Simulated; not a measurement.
# Eu2Se8K2P2, r2SCAN: a self-consistent calculation at fixed positions

Program: an electronic-structure code (development build), plane waves with its own PAW datasets. The cell is a slab in vacuum. It was generated, and needn't be a real material.

## Input

Lengths are in Å, energies in eV and positions fractional. Keys for the starting density, mixing and convergence are left out.

```yaml
crystal:
  lattice:
    - [9.073712, 0.0, 0.0]
    - [-2.260927, 6.545812, 0.0]
    - [0.0, 0.0, 22.42319538]
  atoms:
    - { symbol: Eu, position: [0.561719, 0.714312, 0.37978173] }
    - { symbol: Eu, position: [0.434009, 0.208238, 0.54182858] }
    - { symbol: Se, position: [0.842801, 0.092005, 0.3820442] }
    - { symbol: Se, position: [0.154632, 0.855505, 0.53892047] }
    - { symbol: Se, position: [0.447781, 0.115853, 0.3822155] }
    - { symbol: Se, position: [0.541039, 0.841911, 0.54791919] }
    - { symbol: Se, position: [0.26221, 0.439514, 0.62092825] }
    - { symbol: Se, position: [0.723634, 0.454637, 0.46451161] }
    - { symbol: Se, position: [0.737948, 0.454477, 0.6190758] }
    - { symbol: Se, position: [0.258436, 0.495121, 0.46198483] }
    - { symbol: K, position: [0.069784, 0.764482, 0.37907175] }
    - { symbol: K, position: [0.926045, 0.195604, 0.53983661] }
    - { symbol: P, position: [0.710706, 0.317617, 0.38680864] }
    - { symbol: P, position: [0.302688, 0.664026, 0.53922042] }
kpoints:
  mp_grid: { grid: [2, 3, 1], shift: [0.5, 0.0, 0.0] }
magnetization:
  spin_polarized: false
scf:
  occupations: { method: fermi_dirac, width: 0.1362 }
hamiltonian:
  pseudopotentials: { kind: paw }
  xc: r2scan
efield:
  axis: 3
  dipole_correction: true
  amplitude: -0.169
basis:
  ecutwfc: 500
```

## Result

- Free energy: -65983.9597 eV per cell, -4713.1400 eV per atom (its zero depends on the PAW datasets)
- Energy extrapolated to zero smearing: -65983.6338 eV per cell
- Valence electrons: 190
- k-points at the start of the run: 3
- Spin: not polarised

Electrons near each atom are the smooth valence density's integral over a sphere (radii in Å: Eu 1.40, Se 1.40, K 1.40, P 1.39). The spheres may overlap, only waves up to 11 Å⁻¹ are summed, and the values aren't ionic charges.

| Atom | Electrons |
|---|---|
| Eu 1 | 14.63 |
| Eu 2 | 14.57 |
| Se 3 | 15.11 |
| Se 4 | 15.17 |
| Se 5 | 15.03 |
| Se 6 | 15.19 |
| Se 7 | 14.95 |
| Se 8 | 15.39 |
| Se 9 | 14.73 |
| Se 10 | 15.30 |
| K 11 | 7.78 |
| K 12 | 7.80 |
| P 13 | 5.08 |
| P 14 | 5.34 |

Long-wave Fourier components of the smooth valence density, as the integral over the cell of the density times exp(-iG·r), in electrons:

| h k l | d, Å | Re | Im |
|---|---|---|---|
| 0 0 1 | 22.423 | -160 | -11.2 |
| 0 0 2 | 11.212 | 86.4 | 12.3 |
| 1 0 0 | 8.576 | -34.0 | -0.89 |
| 1 0 1 | 8.011 | 41.6 | 8.18 |
| 1 0 -1 | 8.011 | 15.7 | -0.02 |
| 0 0 3 | 7.474 | -8.49 | -0.54 |
| 1 0 2 | 6.812 | -35.1 | -15.8 |
| 1 0 -2 | 6.812 | 4.51 | -7.03 |
| 0 1 0 | 6.546 | -15.9 | -8.13 |
| 1 -1 0 | 6.287 | -12.0 | -0.97 |
| 0 1 1 | 6.284 | 17.1 | -14.0 |
| 0 1 -1 | 6.284 | 9.66 | 25.6 |
| 1 -1 1 | 6.053 | 15.4 | 4.62 |
| 1 -1 -1 | 6.053 | 7.18 | -0.76 |

This state isn't known to be the ground state. Spin polarisation was switched off, and a magnetic state may lie much lower.
